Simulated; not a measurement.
# Bi2IDyP4, a composed functional: a self-consistent calculation at fixed positions

Program: an electronic-structure code (development build), plane waves with its own PAW datasets. The cell is a known structure type with other elements put in, then strained and with its atoms displaced. It was generated, and needn't be a real material.

## Input

Lengths are in Å, energies in eV and positions fractional. Keys for the starting density, mixing and convergence are left out.

```yaml
crystal:
  lattice:
    - [4.178691, -0.057122, 0.0449]
    - [-0.057122, 4.198056, 0.030215]
    - [0.10992, 0.073968, 10.120949]
  atoms:
    - { symbol: Bi, position: [0.491941, 0.482454, 0.723226] }
    - { symbol: Bi, position: [0.528929, 0.466977, 0.285335] }
    - { symbol: I, position: [0.036373, 0.97859, 0.51512] }
    - { symbol: Dy, position: [0.004018, 0.995995, 0.004988] }
    - { symbol: P, position: [0.475945, 0.019921, 0.846876] }
    - { symbol: P, position: [0.971413, 0.476125, 0.86337] }
    - { symbol: P, position: [0.492274, 0.034659, 0.145207] }
    - { symbol: P, position: [0.010909, 0.453434, 0.140743] }
kpoints:
  mp_grid: { grid: [4, 4, 2], shift: [0.0, 0.0, 0.5] }
magnetization:
  spin_polarized: false
scf:
  occupations: { method: fermi_dirac }
  lower_state_search: "off"
hamiltonian:
  pseudopotentials: { kind: paw }
  xc: { exchange: { pbe: 0.6, rpw86: 0.4 }, correlation: lda }
basis:
  ecutwfc: 420
```

## Result

- Free energy: -46456.2698 eV per cell, -5807.0337 eV per atom (its zero depends on the PAW datasets)
- Energy extrapolated to zero smearing: -46455.9998 eV per cell
- Valence electrons: 87
- k-points at the start of the run: 16
- Spin: not polarised

Electrons near each atom are the smooth valence density's integral over a sphere (radii in Å: Bi 1.40, I 1.40, Dy 1.40, P 1.39). The spheres may overlap, only waves up to 11 Å⁻¹ are summed, and the values aren't ionic charges.

| Atom | Electrons |
|---|---|
| Bi 1 | 13.13 |
| Bi 2 | 13.06 |
| I 3 | 15.15 |
| Dy 4 | 18.67 |
| P 5 | 4.96 |
| P 6 | 4.89 |
| P 7 | 4.96 |
| P 8 | 4.93 |

Long-wave Fourier components of the smooth valence density, as its integral over the cell times exp(-iG·r), in electrons:

| h k l | d, Å | Re | Im |
|---|---|---|---|
| 0 0 1 | 10.118 | 8.81 | 1.14 |
| 0 0 2 | 5.059 | 5.65 | -2.61 |
| 0 1 0 | 4.197 | 7.79 | -3.55 |
| 1 0 0 | 4.177 | 7.36 | -2.22 |
| 0 1 1 | 3.897 | 4.87 | -1.53 |
| 1 0 1 | 3.891 | 9.35 | 2.24 |
| 0 1 -1 | 3.856 | 7.95 | -2.56 |
| 1 0 -1 | 3.831 | 4.91 | 1.67 |
| 0 0 3 | 3.373 | 4.37 | 0.88 |
| 1 0 2 | 3.256 | 38.5 | -7.21 |
| 0 1 2 | 3.254 | 39.3 | 0.78 |
| 0 1 -2 | 3.207 | 38.4 | 8.26 |
| 1 0 -2 | 3.187 | 41.0 | -0.08 |
| 1 -1 0 | 3.002 | 30.2 | -8.11 |

This state isn't known to be the ground state.
